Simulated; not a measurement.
# S6Tl6Si2, r2SCAN: a self-consistent calculation at fixed positions

Program: an electronic-structure code (development build), plane waves with its own PAW datasets. The cell is a known structure type with other elements put in, then strained and with its atoms displaced. It was generated, and needn't be a real material.

## Input

Lengths are in Å, energies in eV and positions fractional. Keys for the starting density, mixing and convergence are left out.

```yaml
crystal:
  lattice:
    - [5.567898, 0.134488, -0.083697]
    - [0.239603, 10.013187, 0.006278]
    - [-1.069451, -0.019085, 6.90434]
  atoms:
    - { symbol: S, position: [0.679371, 0.254761, 0.43781] }
    - { symbol: S, position: [0.334863, 0.749343, 0.565127] }
    - { symbol: Tl, position: [0.730553, 0.553219, 0.328347] }
    - { symbol: Tl, position: [0.280342, 0.046509, 0.678378] }
    - { symbol: Tl, position: [0.269894, 0.441757, 0.674787] }
    - { symbol: Tl, position: [0.72573, 0.936643, 0.303275] }
    - { symbol: Si, position: [0.387492, 0.242011, 0.2646] }
    - { symbol: Si, position: [0.590156, 0.757848, 0.728356] }
    - { symbol: S, position: [0.250044, 0.085134, 0.185429] }
    - { symbol: S, position: [0.750884, 0.589674, 0.823386] }
    - { symbol: S, position: [0.764894, 0.917149, 0.847786] }
    - { symbol: S, position: [0.243043, 0.412864, 0.163415] }
    - { symbol: Tl, position: [0.820636, 0.254787, 0.975286] }
    - { symbol: Tl, position: [0.181252, 0.746285, 0.029026] }
kpoints:
  mp_grid: { grid: [4, 2, 3], shift: [0.0, 0.5, 0.5] }
magnetization:
  spin_polarized: false
scf:
  occupations: { method: fermi_dirac, width: 0.1327 }
  lower_state_search: "off"
hamiltonian:
  pseudopotentials: { kind: paw }
  xc: r2scan
basis:
  ecutwfc: 500
```

## Result

- Free energy: -75465.8728 eV per cell, -5390.4195 eV per atom (its zero depends on the PAW datasets)
- Energy extrapolated to zero smearing: -75465.7183 eV per cell
- Valence electrons: 122
- k-points at the start of the run: 12
- Spin: not polarised

Electrons near each atom are the smooth valence density's integral over a sphere (radii in Å: S 1.32, Tl 1.40, Si 1.40). The spheres may overlap, only waves up to 11 Å⁻¹ are summed, and the values aren't ionic charges.

| Atom | Electrons |
|---|---|
| S 1 | 5.59 |
| S 2 | 5.83 |
| Tl 3 | 11.15 |
| Tl 4 | 11.17 |
| Tl 5 | 11.15 |
| Tl 6 | 11.16 |
| Si 7 | 5.11 |
| Si 8 | 5.24 |
| S 9 | 5.66 |
| S 10 | 5.54 |
| S 11 | 5.47 |
| S 12 | 5.53 |
| Tl 13 | 11.17 |
| Tl 14 | 11.18 |

Long-wave Fourier components of the smooth valence density, as its integral over the cell times exp(-iG·r), in electrons:

| h k l | d, Å | Re | Im |
|---|---|---|---|
| 0 1 0 | 10.005 | -0.34 | 0.85 |
| 0 0 1 | 6.888 | 2.93 | -0.92 |
| 0 1 1 | 5.679 | -0.02 | -0.31 |
| 0 1 -1 | 5.667 | 2.48 | 0.76 |
| 1 0 0 | 5.485 | -5.37 | -0.04 |
| 0 2 0 | 5.002 | 5.15 | 2.31 |
| 1 1 0 | 4.909 | -0.66 | -1.06 |
| 1 -1 0 | 4.715 | -1.49 | 0.01 |
| 1 0 -1 | 4.691 | -1.87 | 1.58 |
| 1 1 -1 | 4.313 | 6.60 | 1.47 |
| 1 -1 -1 | 4.185 | -7.40 | 2.57 |
| 0 2 1 | 4.052 | -18.0 | 1.30 |
| 0 2 -1 | 4.043 | -18.2 | 0.08 |
| 1 0 1 | 3.978 | 29.4 | 0.42 |

This state isn't known to be the ground state.
